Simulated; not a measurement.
# SeLu, Hartree-Fock: a self-consistent calculation at fixed positions

Program: an electronic-structure code (development build), plane waves with its own PAW datasets. The cell matches entry 1538176 of the Crystallography Open Database, at 1.045 times its volume per atom.

## Input

Lengths are in Å, energies in eV and positions fractional. Keys for the starting density, mixing and convergence are left out.

```yaml
crystal:
  lattice:
    - [0.0, 2.829331, 2.829331]
    - [2.829331, 0.0, 2.829331]
    - [2.829331, 2.829331, 0.0]
  atoms:
    - { symbol: Se, position: [0.5, 0.5, 0.5] }
    - { symbol: Lu, position: [0.0, 0.0, 0.0] }
kpoints:
  mp_grid: { grid: [3, 3, 3], shift: [0, 0, 0] }
magnetization:
  spin_polarized: false
scf:
  occupations: { method: fermi_dirac, width: 0.1304 }
hamiltonian:
  pseudopotentials: { kind: paw }
  xc: hf
basis:
  ecutwfc: 420
```

## Result

The hybrid ran on the mesh above. Its free energy and density were then corrected to a 6×6×6 mesh, by adding the change that a PBE run showed between the two meshes.

- Free energy: -20040.8450 eV per cell, -10020.4225 eV per atom (its zero depends on the PAW datasets)
- Valence electrons: 41
- k-points at the start of the run: 4
- Spin: not polarised

Electrons near each atom are the smooth valence density's integral over a sphere (radii in Å: Se 1.40, Lu 1.40). The spheres may overlap, only waves up to 11 Å⁻¹ are summed, and the values aren't ionic charges.

| Atom | Electrons |
|---|---|
| Se 1 | 15.31 |
| Lu 2 | 22.74 |

Long-wave Fourier components of the smooth valence density, as its integral over the cell times exp(-iG·r), in electrons:

| h k l | d, Å | Re | Im |
|---|---|---|---|
| 0 0 1 | 3.267 | 6.39 | 0.00 |
| 0 1 0 | 3.267 | 6.39 | 0.00 |
| 1 0 0 | 3.267 | 6.39 | 0.00 |
| 1 1 1 | 3.267 | 6.39 | 0.00 |
| 0 1 1 | 2.829 | 27.0 | 0.00 |
| 1 0 1 | 2.829 | 27.0 | 0.00 |
| 1 1 0 | 2.829 | 27.0 | 0.00 |
| 0 1 -1 | 2.001 | 20.3 | 0.00 |
| 1 0 -1 | 2.001 | 20.3 | 0.00 |
| 1 1 2 | 2.001 | 20.3 | 0.00 |
| 1 2 1 | 2.001 | 20.3 | 0.00 |
| 1 -1 0 | 2.001 | 20.3 | 0.00 |
| 2 1 1 | 2.001 | 20.3 | 0.00 |
| 0 1 2 | 1.706 | 3.97 | 0.00 |

A later search on this cell and these settings reached a state 179 meV per atom lower, so the state above isn't the ground state.
